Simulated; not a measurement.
# O5Li5Bi, a composed functional: a self-consistent calculation at fixed positions

Program: an electronic-structure code (development build), plane waves with its own PAW datasets. The cell is a known structure type with other elements put in, at an estimated volume, with no exact symmetry. It was generated, and needn't be a real material.

## Input

Lengths are in Å, energies in eV and positions fractional. Keys for the starting density, mixing and convergence are left out.

```yaml
crystal:
  lattice:
    - [0.00330833, 4.23664067, 0.01789379]
    - [5.10871368, -2.11434694, -0.03187918]
    - [2.05899242, -0.02257925, -5.65669335]
  atoms:
    - { symbol: O, position: [0.513777, 0.963781, 0.900592] }
    - { symbol: O, position: [0.85766, 0.697575, 0.272009] }
    - { symbol: Li, position: [0.339168, 0.605517, 0.376318] }
    - { symbol: Bi, position: [0.964983, 0.008776, 0.018737] }
    - { symbol: Li, position: [0.711099, 0.442306, 0.666844] }
    - { symbol: O, position: [0.113784, 0.263387, 0.670494] }
    - { symbol: Li, position: [0.972376, 0.932917, 0.447651] }
    - { symbol: Li, position: [0.59072, 0.30048, 0.166941] }
    - { symbol: O, position: [0.903781, 0.677682, 0.805243] }
    - { symbol: O, position: [0.12798, 0.303421, 0.176613] }
    - { symbol: Li, position: [0.346728, 0.566465, 0.869228] }
kpoints:
  mp_grid: { grid: [5, 4, 3], shift: [0.0, 0.0, 0.5] }
magnetization:
  spin_polarized: false
scf:
  occupations: { method: fermi_dirac }
  lower_state_search: "off"
hamiltonian:
  pseudopotentials: { kind: paw }
  xc: { exchange: { pbe: 0.83, b88: 0.17 }, correlation: pbe }
basis:
  ecutwfc: 420
```

## Result

- Free energy: -16266.1661 eV per cell, -1478.7424 eV per atom (its zero depends on the PAW datasets)
- Energy extrapolated to zero smearing: -16266.1645 eV per cell
- Valence electrons: 60
- k-points at the start of the run: 31
- Spin: not polarised

Electrons near each atom are the smooth valence density's integral over a sphere (radii in Å: O 0.95, Li 1.40, Bi 1.40). The spheres may overlap, only waves up to 11 Å⁻¹ are summed, and the values aren't ionic charges.

| Atom | Electrons |
|---|---|
| O 1 | 5.62 |
| O 2 | 5.85 |
| Li 3 | 2.90 |
| Bi 4 | 13.68 |
| Li 5 | 3.68 |
| O 6 | 5.62 |
| Li 7 | 3.53 |
| Li 8 | 2.93 |
| O 9 | 5.60 |
| O 10 | 5.69 |
| Li 11 | 3.40 |

Long-wave Fourier components of the smooth valence density, as the integral over the cell of the density times exp(-iG·r), in electrons:

| h k l | d, Å | Re | Im |
|---|---|---|---|
| 0 0 1 | 5.647 | 15.1 | 1.17 |
| 0 1 0 | 4.794 | 5.05 | 0.42 |
| 0 1 1 | 4.505 | 11.6 | 0.19 |
| 1 0 0 | 3.881 | 17.0 | 2.47 |
| 1 -1 0 | 3.869 | 14.9 | 2.97 |
| 1 -1 -1 | 3.437 | 2.25 | 8.17 |
| 1 0 1 | 3.417 | 2.79 | -0.71 |
| 0 1 -1 | 3.155 | 10.2 | -0.49 |
| 1 0 -1 | 3.018 | 2.00 | 4.18 |
| 1 -1 1 | 2.993 | 2.05 | -2.03 |
| 0 1 2 | 2.914 | -0.97 | 1.38 |
| 0 0 2 | 2.824 | -4.63 | 0.65 |
| 1 -2 -1 | 2.612 | 6.78 | 7.52 |
| 1 1 1 | 2.611 | 4.11 | -0.65 |

This state isn't known to be the ground state.
